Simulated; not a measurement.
# HoAsSn4P4, PBE: a self-consistent calculation at fixed positions

Program: an electronic-structure code (development build), plane waves with its own PAW datasets. The cell is a stack of two films. It was generated, and needn't be a real material.

## Input

Lengths are in Å, energies in eV and positions fractional. Keys for the starting density, mixing and convergence are left out.

```yaml
crystal:
  lattice:
    - [3.984537, -0.025469, -0.016237]
    - [-1.970211, -3.562951, 0.01233]
    - [-0.065364, -0.019579, 16.63964]
  atoms:
    - { symbol: Ho, position: [0.820972, 0.990402, 0.170985] }
    - { symbol: As, position: [0.504144, 0.333447, 0.045359] }
    - { symbol: Sn, position: [0.748295, 0.623631, 0.314024] }
    - { symbol: Sn, position: [0.35955, 0.939209, 0.491898] }
    - { symbol: Sn, position: [0.07844, 0.258389, 0.694382] }
    - { symbol: Sn, position: [0.780176, 0.68753, 0.876773] }
    - { symbol: P, position: [0.379414, 0.945778, 0.354353] }
    - { symbol: P, position: [0.043082, 0.29484, 0.541277] }
    - { symbol: P, position: [0.732516, 0.618842, 0.732149] }
    - { symbol: P, position: [0.39691, 0.982721, 0.916477] }
kpoints:
  mp_grid: { grid: [5, 5, 1], shift: [0.0, 0.5, 0.0] }
magnetization:
  spin_polarized: false
scf:
  occupations: { method: fermi_dirac }
  lower_state_search: "off"
hamiltonian:
  pseudopotentials: { kind: paw }
  xc: pbe
basis:
  ecutwfc: 420
```

## Result

- Free energy: -43288.1562 eV per cell, -4328.8156 eV per atom (its zero depends on the PAW datasets)
- Energy extrapolated to zero smearing: -43287.7354 eV per cell
- Valence electrons: 112
- k-points at the start of the run: 13
- Spin: not polarised

Electrons near each atom are the smooth valence density's integral over a sphere (radii in Å: Ho 1.40, As 1.40, Sn 1.40, P 1.39). The spheres may overlap, only waves up to 11 Å⁻¹ are summed, and the values aren't ionic charges.

| Atom | Electrons |
|---|---|
| Ho 1 | 18.95 |
| As 2 | 13.89 |
| Sn 3 | 12.62 |
| Sn 4 | 12.57 |
| Sn 5 | 12.53 |
| Sn 6 | 12.59 |
| P 7 | 4.99 |
| P 8 | 4.70 |
| P 9 | 4.89 |
| P 10 | 4.77 |

Long-wave Fourier components of the smooth valence density, as its integral over the cell times exp(-iG·r), in electrons:

| h k l | d, Å | Re | Im |
|---|---|---|---|
| 0 0 1 | 16.639 | 6.12 | -8.51 |
| 0 0 2 | 8.320 | -3.82 | -3.99 |
| 0 0 3 | 5.546 | -5.65 | -2.11 |
| 0 0 4 | 4.160 | -0.16 | 6.00 |
| 0 1 0 | 3.575 | 9.59 | 1.01 |
| 1 0 0 | 3.499 | -2.29 | 19.2 |
| 0 1 1 | 3.497 | 1.40 | -15.0 |
| 0 1 -1 | 3.494 | -11.4 | 7.58 |
| 1 -1 0 | 3.462 | 20.0 | -5.60 |
| 1 0 -1 | 3.428 | -20.8 | 10.7 |
| 1 0 1 | 3.420 | 9.15 | 25.1 |
| 1 -1 -1 | 3.395 | 18.1 | -2.97 |
| 1 -1 1 | 3.384 | 16.2 | -7.01 |
| 0 0 5 | 3.328 | -24.7 | 2.02 |

This state isn't known to be the ground state.
